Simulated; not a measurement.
# Fe2InP, PBE: a self-consistent calculation at fixed positions

Program: an electronic-structure code (development build), plane waves with its own PAW datasets. The cell is a known structure type with other elements put in, then strained and with its atoms displaced. It was generated, and needn't be a real material.

## Input

Lengths are in Å, energies in eV and positions fractional. Keys for the starting density, mixing and convergence are left out.

```yaml
crystal:
  lattice:
    - [-0.013188, 3.163194, 3.179195]
    - [3.152358, 0.004607, 3.161401]
    - [3.154138, 3.14718, 0.002826]
  atoms:
    - { symbol: Fe, position: [0.288144, 0.227857, 0.291204] }
    - { symbol: Fe, position: [0.632141, 0.725136, 0.793485] }
    - { symbol: In, position: [0.933495, 0.977157, 0.97291] }
    - { symbol: P, position: [0.509375, 0.588713, 0.376095] }
kpoints:
  mp_grid: { grid: [5, 5, 5], shift: [0.5, 0.0, 0.0] }
magnetization:
  spin_polarized: false
scf:
  occupations: { method: fermi_dirac }
  lower_state_search: "off"
hamiltonian:
  pseudopotentials: { kind: paw }
  xc: pbe
basis:
  ecutwfc: 420
```

## Result

- Free energy: -15312.2791 eV per cell, -3828.0698 eV per atom (its zero depends on the PAW datasets)
- Energy extrapolated to zero smearing: -15312.1760 eV per cell
- Valence electrons: 50
- k-points at the start of the run: 63
- Spin: not polarised

Electrons near each atom are the smooth valence density's integral over a sphere (radii in Å: Fe 1.40, In 1.40, P 1.39). The spheres may overlap, only waves up to 11 Å⁻¹ are summed, and the values aren't ionic charges.

| Atom | Electrons |
|---|---|
| Fe 1 | 15.73 |
| Fe 2 | 15.80 |
| In 3 | 11.77 |
| P 4 | 4.68 |

Long-wave Fourier components of the smooth valence density, as its integral over the cell times exp(-iG·r), in electrons:

| h k l | d, Å | Re | Im |
|---|---|---|---|
| 1 0 0 | 3.667 | -6.08 | 0.74 |
| 1 1 1 | 3.647 | 16.0 | 7.03 |
| 0 0 1 | 3.643 | 7.12 | -0.27 |
| 0 1 0 | 3.640 | 6.39 | 2.51 |
| 1 1 0 | 3.169 | -10.8 | -5.02 |
| 0 1 1 | 3.160 | -14.0 | 5.69 |
| 1 0 1 | 3.153 | -12.8 | 6.09 |
| 1 0 -1 | 2.243 | 19.9 | 8.97 |
| 2 1 1 | 2.242 | 12.4 | 8.89 |
| 1 -1 0 | 2.236 | 22.2 | 3.46 |
| 1 2 1 | 2.232 | 19.7 | 8.48 |
| 1 1 2 | 2.228 | 20.0 | 2.54 |
| 0 1 -1 | 2.228 | 22.5 | 6.83 |
| 2 1 0 | 1.916 | 13.0 | 12.0 |

This state isn't known to be the ground state.
